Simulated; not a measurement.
# F2Se2Tb2, PBE: a self-consistent calculation at fixed positions

Program: an electronic-structure code (development build), plane waves with its own PAW datasets. The cell is a known structure type with other elements put in, then strained and with its atoms displaced. It was generated, and needn't be a real material.

## Input

Lengths are in Å, energies in eV and positions fractional. Keys for the starting density, mixing and convergence are left out.

```yaml
crystal:
  lattice:
    - [3.967227, 0.013225, -0.00926]
    - [0.013225, 4.056465, 0.042079]
    - [-0.016117, 0.073235, 6.949677]
  atoms:
    - { symbol: F, position: [0.76341, 0.23543, 0.014174] }
    - { symbol: F, position: [0.256123, 0.741736, 0.01242] }
    - { symbol: Se, position: [0.227182, 0.260567, 0.647693] }
    - { symbol: Se, position: [0.743248, 0.741173, 0.335947] }
    - { symbol: Tb, position: [0.271345, 0.27235, 0.213251] }
    - { symbol: Tb, position: [0.763507, 0.759766, 0.784598] }
kpoints:
  mp_grid: { grid: [5, 5, 3], shift: [0.0, 0.0, 0.5] }
magnetization:
  spin_polarized: false
scf:
  occupations: { method: fermi_dirac }
  lower_state_search: "off"
hamiltonian:
  pseudopotentials: { kind: paw }
  xc: pbe
basis:
  ecutwfc: 420
```

## Result

- Free energy: -32442.4489 eV per cell, -5407.0748 eV per atom (its zero depends on the PAW datasets)
- Energy extrapolated to zero smearing: -32441.6304 eV per cell
- Valence electrons: 84
- k-points at the start of the run: 38
- Spin: not polarised

Electrons near each atom are the smooth valence density's integral over a sphere (radii in Å: F 0.96, Se 1.40, Tb 1.40). The spheres may overlap, only waves up to 11 Å⁻¹ are summed, and the values aren't ionic charges.

| Atom | Electrons |
|---|---|
| F 1 | 6.71 |
| F 2 | 6.72 |
| Se 3 | 15.05 |
| Se 4 | 15.05 |
| Tb 5 | 16.78 |
| Tb 6 | 16.72 |

Long-wave Fourier components of the smooth valence density, as its integral over the cell times exp(-iG·r), in electrons:

| h k l | d, Å | Re | Im |
|---|---|---|---|
| 0 0 1 | 6.949 | 4.32 | -1.93 |
| 0 1 0 | 4.056 | -2.43 | 0.13 |
| 1 0 0 | 3.967 | 0.88 | 0.17 |
| 0 1 1 | 3.535 | -4.47 | 3.36 |
| 0 0 2 | 3.474 | -20.7 | -3.18 |
| 0 1 -1 | 3.471 | 5.98 | -1.56 |
| 1 0 -1 | 3.452 | 4.46 | -3.75 |
| 1 0 1 | 3.438 | -5.72 | 5.28 |
| 1 1 0 | 2.845 | -32.0 | 2.91 |
| 1 -1 0 | 2.827 | 32.3 | 3.27 |
| 0 1 2 | 2.666 | -26.2 | -1.03 |
| 1 1 1 | 2.644 | 17.7 | 1.45 |
| 1 -1 -1 | 2.635 | -15.0 | 0.01 |
| 1 1 -1 | 2.623 | 15.5 | 2.65 |

This state isn't known to be the ground state.
